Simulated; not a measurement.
# O3MoY, r2SCAN: a self-consistent calculation at fixed positions

Program: an electronic-structure code (development build), plane waves with its own PAW datasets. The cell is a known structure type with other elements put in, then strained and with its atoms displaced. It was generated, and needn't be a real material.

## Input

Lengths are in Å, energies in eV and positions fractional. Keys for the starting density, mixing and convergence are left out.

```yaml
crystal:
  lattice:
    - [3.844766, 0.029071, -0.038052]
    - [0.029071, 3.906665, -0.026529]
    - [-0.038052, -0.026529, 3.955757]
  atoms:
    - { symbol: O, position: [0.513362, 0.499394, 0.00575] }
    - { symbol: O, position: [0.994351, 0.494647, 0.475777] }
    - { symbol: O, position: [0.502511, 0.002592, 0.493828] }
    - { symbol: Mo, position: [0.517629, 0.507185, 0.505246] }
    - { symbol: "Y", position: [0.99666, 0.005659, 0.008622] }
kpoints:
  mp_grid: { grid: [5, 5, 5], shift: [0.5, 0.5, 0.5] }
magnetization:
  spin_polarized: false
scf:
  occupations: { method: fermi_dirac, width: 0.0524 }
  lower_state_search: "off"
hamiltonian:
  pseudopotentials: { kind: paw }
  xc: r2scan
basis:
  ecutwfc: 500
```

## Result

- Free energy: -10536.4297 eV per cell, -2107.2859 eV per atom (its zero depends on the PAW datasets)
- Energy extrapolated to zero smearing: -10536.4116 eV per cell
- Valence electrons: 43
- k-points at the start of the run: 63
- Spin: not polarised

Electrons near each atom are the smooth valence density's integral over a sphere (radii in Å: O 0.95, Mo 1.40, Y 1.40). The spheres may overlap, only waves up to 11 Å⁻¹ are summed, and the values aren't ionic charges.

| Atom | Electrons |
|---|---|
| O 1 | 5.81 |
| O 2 | 5.87 |
| O 3 | 5.83 |
| Mo 4 | 13.89 |
| Y 5 | 8.67 |

Long-wave Fourier components of the smooth valence density, as its integral over the cell times exp(-iG·r), in electrons:

| h k l | d, Å | Re | Im |
|---|---|---|---|
| 0 0 1 | 3.955 | -7.97 | -1.22 |
| 0 1 0 | 3.906 | -8.01 | -0.08 |
| 1 0 0 | 3.844 | -7.93 | 1.88 |
| 0 1 -1 | 2.798 | 7.63 | -0.44 |
| 1 0 -1 | 2.784 | 7.58 | 0.30 |
| 0 1 1 | 2.761 | 7.37 | -0.15 |
| 1 1 0 | 2.760 | 7.38 | -1.66 |
| 1 0 1 | 2.730 | 7.36 | -1.34 |
| 1 -1 0 | 2.720 | 7.25 | -0.57 |
| 1 1 -1 | 2.289 | 8.92 | 0.12 |
| 1 -1 -1 | 2.246 | 8.66 | -0.28 |
| 1 1 1 | 2.239 | 8.68 | 1.16 |
| 1 -1 1 | 2.236 | 8.65 | 0.78 |
| 0 0 2 | 1.978 | 15.8 | 0.32 |

This state isn't known to be the ground state.
